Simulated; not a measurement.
# Sb4P2, a composed functional: a self-consistent calculation at fixed positions

Program: an electronic-structure code (development build), plane waves with its own PAW datasets. The cell is a known structure type with other elements put in, at an estimated volume. It was generated, and needn't be a real material.

## Input

Lengths are in Å, energies in eV and positions fractional. Keys for the starting density, mixing and convergence are left out.

```yaml
crystal:
  lattice:
    - [6.075807, 0.0, 0.0]
    - [0.0, 6.806197, 0.0]
    - [0.0, 0.0, 3.332668]
  atoms:
    - { symbol: Sb, position: [0.1882, 0.6437, 0.0] }
    - { symbol: Sb, position: [0.8118, 0.3563, 0.0] }
    - { symbol: Sb, position: [0.6882, 0.8563, 0.5] }
    - { symbol: Sb, position: [0.3118, 0.1437, 0.5] }
    - { symbol: P, position: [0.0, 0.0, 0.0] }
    - { symbol: P, position: [0.5, 0.5, 0.5] }
kpoints:
  mp_grid: { grid: [3, 3, 5], shift: [0.5, 0.5, 0.5] }
magnetization:
  spin_polarized: false
scf:
  occupations: { method: fermi_dirac }
  lower_state_search: "off"
hamiltonian:
  pseudopotentials: { kind: paw }
  xc: { exchange: r2scan, correlation: pbe }
basis:
  ecutwfc: 500
```

## Result

- Free energy: -27510.6871 eV per cell, -4585.1145 eV per atom (its zero depends on the PAW datasets)
- Energy extrapolated to zero smearing: -27510.6649 eV per cell
- Valence electrons: 70
- k-points at the start of the run: 12
- Spin: not polarised

Electrons near each atom are the smooth valence density's integral over a sphere (radii in Å: Sb 1.40, P 1.39). The spheres may overlap, only waves up to 11 Å⁻¹ are summed, and the values aren't ionic charges.

| Atom | Electrons |
|---|---|
| Sb 1 | 13.05 |
| Sb 2 | 13.05 |
| Sb 3 | 13.05 |
| Sb 4 | 13.05 |
| P 5 | 4.59 |
| P 6 | 4.59 |

Long-wave Fourier components of the smooth valence density, as its integral over the cell times exp(-iG·r), in electrons:

| h k l | d, Å | Re | Im |
|---|---|---|---|
| 1 1 0 | 4.533 | -4.39 | 0.00 |
| 1 -1 0 | 4.533 | -4.39 | 0.00 |
| 0 2 0 | 3.403 | -4.48 | 0.00 |
| 2 0 0 | 3.038 | -21.8 | 0.00 |
| 0 1 1 | 2.993 | -18.4 | 0.00 |
| 0 1 -1 | 2.993 | -18.4 | 0.00 |
| 1 2 0 | 2.969 | -31.6 | 0.00 |
| 1 -2 0 | 2.969 | 31.6 | 0.00 |
| 1 0 1 | 2.922 | 16.4 | 0.00 |
| 1 0 -1 | 2.922 | 16.4 | 0.00 |
| 2 1 0 | 2.774 | 18.3 | 0.00 |
| 2 -1 0 | 2.774 | -18.3 | 0.00 |
| 1 1 1 | 2.685 | 23.3 | 0.00 |
| 1 1 -1 | 2.685 | 23.3 | 0.00 |

This state isn't known to be the ground state.
